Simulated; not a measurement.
# Be2O2, PBE0: a self-consistent calculation at fixed positions

Program: an electronic-structure code (development build), plane waves with its own PAW datasets. The cell matches entry 1010526 of the Crystallography Open Database, at 0.999 times its volume per atom.

## Input

Lengths are in Å, energies in eV and positions fractional. Keys for the starting density, mixing and convergence are left out.

```yaml
crystal:
  lattice:
    - [1.346566, 2.332318, 0.0]
    - [-1.346566, 2.332318, 0.0]
    - [0.0, 0.0, 4.391585]
  atoms:
    - { symbol: Be, position: [0.3333, 0.3334, 0.5] }
    - { symbol: Be, position: [0.6666, 0.6667, 0.0] }
    - { symbol: O, position: [0.3333, 0.3334, 0.875] }
    - { symbol: O, position: [0.6666, 0.6667, 0.375] }
kpoints:
  mp_grid: { grid: [5, 5, 3], shift: [0, 0, 0] }
magnetization:
  spin_polarized: false
scf:
  occupations: { method: fermi_dirac }
hamiltonian:
  pseudopotentials: { kind: paw }
  xc: pbe0
basis:
  ecutwfc: 420
```

## Result

The hybrid ran on the mesh above. Its free energy and density were then corrected to a 8×8×4 mesh, by adding the change that a PBE run showed between the two meshes.

- Free energy: -1326.8111 eV per cell, -331.7028 eV per atom (its zero depends on the PAW datasets)
- Valence electrons: 16
- k-points at the start of the run: 18
- Spin: not polarised

Electrons near each atom are the smooth valence density's integral over a sphere (radii in Å: Be 1.31, O 0.95). The spheres may overlap, only waves up to 11 Å⁻¹ are summed, and the values aren't ionic charges.

| Atom | Electrons |
|---|---|
| Be 1 | 4.43 |
| Be 2 | 4.43 |
| O 3 | 5.96 |
| O 4 | 5.96 |

Long-wave Fourier components of the smooth valence density, as its integral over the cell times exp(-iG·r), in electrons:

| h k l | d, Å | Re | Im |
|---|---|---|---|
| 0 1 0 | 2.332 | -3.99 | 0.00 |
| 1 0 0 | 2.332 | -3.99 | 0.00 |
| 1 1 0 | 2.332 | -3.99 | 0.00 |
| 0 0 2 | 2.196 | 0.36 | 7.03 |
| 0 1 1 | 2.060 | 3.96 | -3.74 |
| 0 1 -1 | 2.060 | -3.96 | -3.73 |
| 1 0 1 | 2.060 | 3.96 | -3.73 |
| 1 0 -1 | 2.060 | -3.96 | -3.74 |
| 1 1 1 | 2.060 | -3.96 | 3.74 |
| 1 1 -1 | 2.060 | 3.96 | 3.74 |
| 0 1 2 | 1.599 | 0.00 | -2.08 |
| 0 1 -2 | 1.599 | 0.00 | 2.08 |
| 1 0 2 | 1.599 | 0.00 | -2.08 |
| 1 0 -2 | 1.599 | 0.00 | 2.08 |

This state isn't known to be the ground state.
